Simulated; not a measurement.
# FLiIn2, a composed functional: a self-consistent calculation at fixed positions

Program: an electronic-structure code (development build), plane waves with its own PAW datasets. The cell is a known structure type with other elements put in, then strained and with its atoms displaced. It was generated, and needn't be a real material.

## Input

Lengths are in Å, energies in eV and positions fractional. Keys for the starting density, mixing and convergence are left out.

```yaml
crystal:
  lattice:
    - [-0.080165, 3.208037, 3.370302]
    - [2.996822, 0.037836, 3.252301]
    - [2.993533, 3.086747, 0.041125]
  atoms:
    - { symbol: F, position: [0.006798, 0.975265, 0.982086] }
    - { symbol: Li, position: [0.455666, 0.559032, 0.477498] }
    - { symbol: In, position: [0.270474, 0.179839, 0.240085] }
    - { symbol: In, position: [0.748426, 0.719271, 0.756945] }
kpoints:
  mp_grid: { grid: [5, 5, 5], shift: [0.5, 0.5, 0.5] }
magnetization:
  spin_polarized: false
scf:
  occupations: { method: fermi_dirac }
  lower_state_search: "off"
hamiltonian:
  pseudopotentials: { kind: paw }
  xc: { exchange: pbe, correlation: lyp }
basis:
  ecutwfc: 420
```

## Result

- Free energy: -12201.2314 eV per cell, -3050.3078 eV per atom (its zero depends on the PAW datasets)
- Energy extrapolated to zero smearing: -12201.2013 eV per cell
- Valence electrons: 36
- k-points at the start of the run: 63
- Spin: not polarised

Electrons near each atom are the smooth valence density's integral over a sphere (radii in Å: F 0.96, Li 1.40, In 1.40). The spheres may overlap, only waves up to 11 Å⁻¹ are summed, and the values aren't ionic charges.

| Atom | Electrons |
|---|---|
| F 1 | 6.68 |
| Li 2 | 3.20 |
| In 3 | 11.54 |
| In 4 | 11.52 |

Long-wave Fourier components of the smooth valence density, as its integral over the cell times exp(-iG·r), in electrons:

| h k l | d, Å | Re | Im |
|---|---|---|---|
| 1 0 0 | 3.754 | 2.75 | -0.76 |
| 1 1 1 | 3.626 | 1.93 | 0.74 |
| 0 1 0 | 3.579 | 6.02 | 2.39 |
| 0 0 1 | 3.569 | 4.80 | 0.36 |
| 1 1 0 | 3.287 | -8.10 | -3.71 |
| 1 0 1 | 3.125 | -8.25 | 1.98 |
| 0 1 1 | 3.034 | -6.99 | -3.79 |
| 2 1 1 | 2.322 | 17.4 | 3.74 |
| 1 0 -1 | 2.256 | 17.0 | -1.25 |
| 0 1 -1 | 2.211 | 16.1 | 2.72 |
| 1 -1 0 | 2.206 | 15.4 | -3.82 |
| 1 2 1 | 2.204 | 14.4 | 6.96 |
| 1 1 2 | 2.149 | 15.5 | 4.54 |
| 2 1 0 | 2.004 | 2.74 | 0.08 |

This state isn't known to be the ground state.
